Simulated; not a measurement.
# Sn3Cr3Ce3, PBE: a self-consistent calculation at fixed positions

Program: an electronic-structure code (development build), plane waves with its own PAW datasets. The cell is a known structure type with other elements put in, at an estimated volume. It was generated, and needn't be a real material.

## Input

Lengths are in Å, energies in eV and positions fractional. Keys for the starting density, mixing and convergence are left out.

```yaml
crystal:
  lattice:
    - [3.88647658, 6.73157047, 0.0]
    - [-3.88647658, 6.73157047, 0.0]
    - [0.0, 0.0, 3.80551873]
  atoms:
    - { symbol: Sn, position: [0.7349, 0.2651, 0.5] }
    - { symbol: Sn, position: [0.2651, 0.0, 0.5] }
    - { symbol: Sn, position: [0.0, 0.7349, 0.5] }
    - { symbol: Cr, position: [0.3333, 0.3334, 0.5], spin: 3.0 }
    - { symbol: Cr, position: [0.6667, 0.6666, 0.5], spin: 3.0 }
    - { symbol: Ce, position: [0.40225, 0.59775, 0.0], spin: 1.0 }
    - { symbol: Ce, position: [0.59775, 0.0, 0.0], spin: 1.0 }
    - { symbol: Ce, position: [0.0, 0.40225, 0.0], spin: 1.0 }
    - { symbol: Cr, position: [0.0, 0.0, 0.0], spin: 3.0 }
kpoints:
  mp_grid: { grid: [3, 3, 5], shift: [0.0, 0.0, 0.5] }
magnetization:
  spin_polarized: true
scf:
  occupations: { method: fermi_dirac, width: 0.0708 }
hamiltonian:
  pseudopotentials: { kind: paw }
  xc: pbe
basis:
  ecutwfc: 420
```

## Result

- Free energy: -47933.6284 eV per cell, -5325.9587 eV per atom (its zero depends on the PAW datasets)
- Energy extrapolated to zero smearing: -47933.4863 eV per cell
- Valence electrons: 120
- k-points at the start of the run: 12
- Spin: collinear
- Total spin moment of the cell: about 8.1 μB

Electrons near each atom are the smooth valence density's integral over a sphere (radii in Å: Sn 1.40, Cr 1.40, Ce 1.40). The spheres may overlap, only waves up to 11 Å⁻¹ are summed, and the values aren't ionic charges. The spin moments are the program's own, from other spheres that don't overlap.

| Atom | Electrons | Spin moment, μB |
|---|---|---|
| Sn 1 | 12.42 | -0.06 |
| Sn 2 | 12.42 | -0.06 |
| Sn 3 | 12.42 | -0.06 |
| Cr 4 | 13.22 | 2.97 |
| Cr 5 | 13.22 | 2.97 |
| Ce 6 | 9.43 | -0.37 |
| Ce 7 | 9.43 | -0.37 |
| Ce 8 | 9.43 | -0.37 |
| Cr 9 | 13.25 | 3.02 |

Long-wave Fourier components of the smooth valence density, as its integral over the cell times exp(-iG·r), in electrons:

| h k l | d, Å | Re | Im |
|---|---|---|---|
| 0 1 0 | 6.732 | 3.80 | 0.00 |
| 1 0 0 | 6.732 | 3.82 | 0.00 |
| 1 1 0 | 6.732 | 3.82 | 0.00 |
| 1 -1 0 | 3.886 | 12.5 | -7.87 |
| 1 2 0 | 3.886 | 12.5 | -7.87 |
| 2 1 0 | 3.886 | 12.5 | 7.87 |
| 0 0 1 | 3.805 | -20.9 | 0.00 |
| 0 2 0 | 3.366 | 0.47 | 0.00 |
| 2 0 0 | 3.366 | 0.45 | 0.00 |
| 2 2 0 | 3.366 | 0.45 | 0.00 |
| 0 1 1 | 3.313 | 9.42 | 0.00 |
| 0 1 -1 | 3.313 | 9.42 | 0.00 |
| 1 0 1 | 3.313 | 9.41 | 0.00 |
| 1 0 -1 | 3.313 | 9.41 | 0.00 |

This state isn't known to be the ground state. An open f shell has many self-consistent states, and a run often ends in a higher one.
